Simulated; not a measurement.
# K2LiSeF6, PBE: a self-consistent calculation at fixed positions

Program: an electronic-structure code (development build), plane waves with its own PAW datasets. The cell is a known structure type with other elements put in, at an estimated volume. It was generated, and needn't be a real material.

## Input

Lengths are in Å, energies in eV and positions fractional. Keys for the starting density, mixing and convergence are left out.

```yaml
crystal:
  lattice:
    - [0.0, 4.054765, 4.054765]
    - [4.054765, 0.0, 4.054765]
    - [4.054765, 4.054765, 0.0]
  atoms:
    - { symbol: K, position: [0.25, 0.25, 0.25] }
    - { symbol: K, position: [0.75, 0.75, 0.75] }
    - { symbol: Li, position: [0.5, 0.5, 0.5] }
    - { symbol: Se, position: [0.0, 0.0, 0.0] }
    - { symbol: F, position: [0.7689, 0.2311, 0.2311] }
    - { symbol: F, position: [0.2311, 0.7689, 0.2311] }
    - { symbol: F, position: [0.2311, 0.7689, 0.7689] }
    - { symbol: F, position: [0.7689, 0.2311, 0.7689] }
    - { symbol: F, position: [0.2311, 0.2311, 0.7689] }
    - { symbol: F, position: [0.7689, 0.7689, 0.2311] }
kpoints:
  mp_grid: { grid: [4, 4, 4], shift: [0.0, 0.0, 0.0] }
magnetization:
  spin_polarized: false
scf:
  occupations: { method: fermi_dirac }
  lower_state_search: "off"
hamiltonian:
  pseudopotentials: { kind: paw }
  xc: pbe
basis:
  ecutwfc: 420
```

## Result

- Free energy: -13601.5499 eV per cell, -1360.1550 eV per atom (its zero depends on the PAW datasets)
- Energy extrapolated to zero smearing: -13601.4857 eV per cell
- Valence electrons: 79
- k-points at the start of the run: 8
- Spin: not polarised

Electrons near each atom are the smooth valence density's integral over a sphere (radii in Å: K 1.40, Li 1.40, Se 1.40, F 0.96). The spheres may overlap, only waves up to 11 Å⁻¹ are summed, and the values aren't ionic charges.

| Atom | Electrons |
|---|---|
| K 1 | 7.86 |
| K 2 | 7.86 |
| Li 3 | 2.82 |
| Se 4 | 16.45 |
| F 5 | 6.76 |
| F 6 | 6.76 |
| F 7 | 6.76 |
| F 8 | 6.76 |
| F 9 | 6.76 |
| F 10 | 6.76 |

Long-wave Fourier components of the smooth valence density, as its integral over the cell times exp(-iG·r), in electrons:

| h k l | d, Å | Re | Im |
|---|---|---|---|
| 0 0 1 | 4.682 | 15.3 | 0.00 |
| 0 1 0 | 4.682 | 15.3 | 0.00 |
| 1 0 0 | 4.682 | 15.3 | 0.00 |
| 1 1 1 | 4.682 | 15.3 | 0.00 |
| 0 1 1 | 4.055 | 14.6 | 0.00 |
| 1 0 1 | 4.055 | 14.6 | 0.00 |
| 1 1 0 | 4.055 | 14.6 | 0.00 |
| 0 1 -1 | 2.867 | 11.7 | 0.00 |
| 1 0 -1 | 2.867 | 11.7 | 0.00 |
| 1 1 2 | 2.867 | 11.7 | 0.00 |
| 1 2 1 | 2.867 | 11.7 | 0.00 |
| 1 -1 0 | 2.867 | 11.7 | 0.00 |
| 2 1 1 | 2.867 | 11.7 | 0.00 |
| 0 1 2 | 2.445 | 6.58 | 0.00 |

This state isn't known to be the ground state.
